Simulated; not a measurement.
# CsFe2Sb2, PBE: a self-consistent calculation at fixed positions

Program: an electronic-structure code (development build), plane waves with its own PAW datasets. The cell is disordered. It was generated, and needn't be a real material.

## Input

Lengths are in Å, energies in eV and positions fractional. Keys for the starting density, mixing and convergence are left out.

```yaml
crystal:
  lattice:
    - [6.07688, 0.908622, -0.51105]
    - [1.030186, 5.279741, -0.470343]
    - [-0.097852, -0.300438, 4.295981]
  atoms:
    - { symbol: Cs, position: [0.268947, 0.220872, 0.143613] }
    - { symbol: Fe, position: [0.626248, 0.574037, 0.250052] }
    - { symbol: Fe, position: [0.249788, 0.773169, 0.563309] }
    - { symbol: Sb, position: [0.830487, 0.072038, 0.36574] }
    - { symbol: Sb, position: [0.776185, 0.766756, 0.813365] }
kpoints:
  mp_grid: { grid: [3, 4, 4], shift: [0.0, 0.0, 0.0] }
magnetization:
  spin_polarized: false
scf:
  occupations: { method: fermi_dirac }
  lower_state_search: "off"
hamiltonian:
  pseudopotentials: { kind: paw }
  xc: pbe
basis:
  ecutwfc: 420
```

## Result

- Free energy: -27594.9755 eV per cell, -5518.9951 eV per atom (its zero depends on the PAW datasets)
- Energy extrapolated to zero smearing: -27594.7547 eV per cell
- Valence electrons: 71
- k-points at the start of the run: 26
- Spin: not polarised

Electrons near each atom are the smooth valence density's integral over a sphere (radii in Å: Cs 1.40, Fe 1.40, Sb 1.40). The spheres may overlap, only waves up to 11 Å⁻¹ are summed, and the values aren't ionic charges.

| Atom | Electrons |
|---|---|
| Cs 1 | 6.75 |
| Fe 2 | 15.40 |
| Fe 3 | 15.21 |
| Sb 4 | 13.20 |
| Sb 5 | 13.17 |

Long-wave Fourier components of the smooth valence density, as its integral over the cell times exp(-iG·r), in electrons:

| h k l | d, Å | Re | Im |
|---|---|---|---|
| 1 0 0 | 5.787 | -2.68 | 13.0 |
| 0 1 0 | 5.037 | 2.66 | 21.2 |
| 1 1 0 | 4.622 | 10.7 | -5.61 |
| 0 0 1 | 4.243 | -12.4 | -10.2 |
| 1 0 -1 | 3.535 | -10.9 | 0.01 |
| 0 1 -1 | 3.473 | 7.71 | -12.4 |
| 1 1 -1 | 3.431 | -13.2 | 9.68 |
| 1 0 1 | 3.319 | 5.25 | 13.8 |
| 1 -1 0 | 3.302 | 12.9 | 2.19 |
| 0 1 1 | 3.057 | -19.0 | -0.99 |
| 2 1 0 | 2.963 | -0.82 | 2.45 |
| 2 0 0 | 2.894 | -26.7 | -0.63 |
| 1 1 1 | 2.889 | -28.4 | -10.9 |
| 1 -1 1 | 2.667 | 16.8 | -13.1 |

This state isn't known to be the ground state.
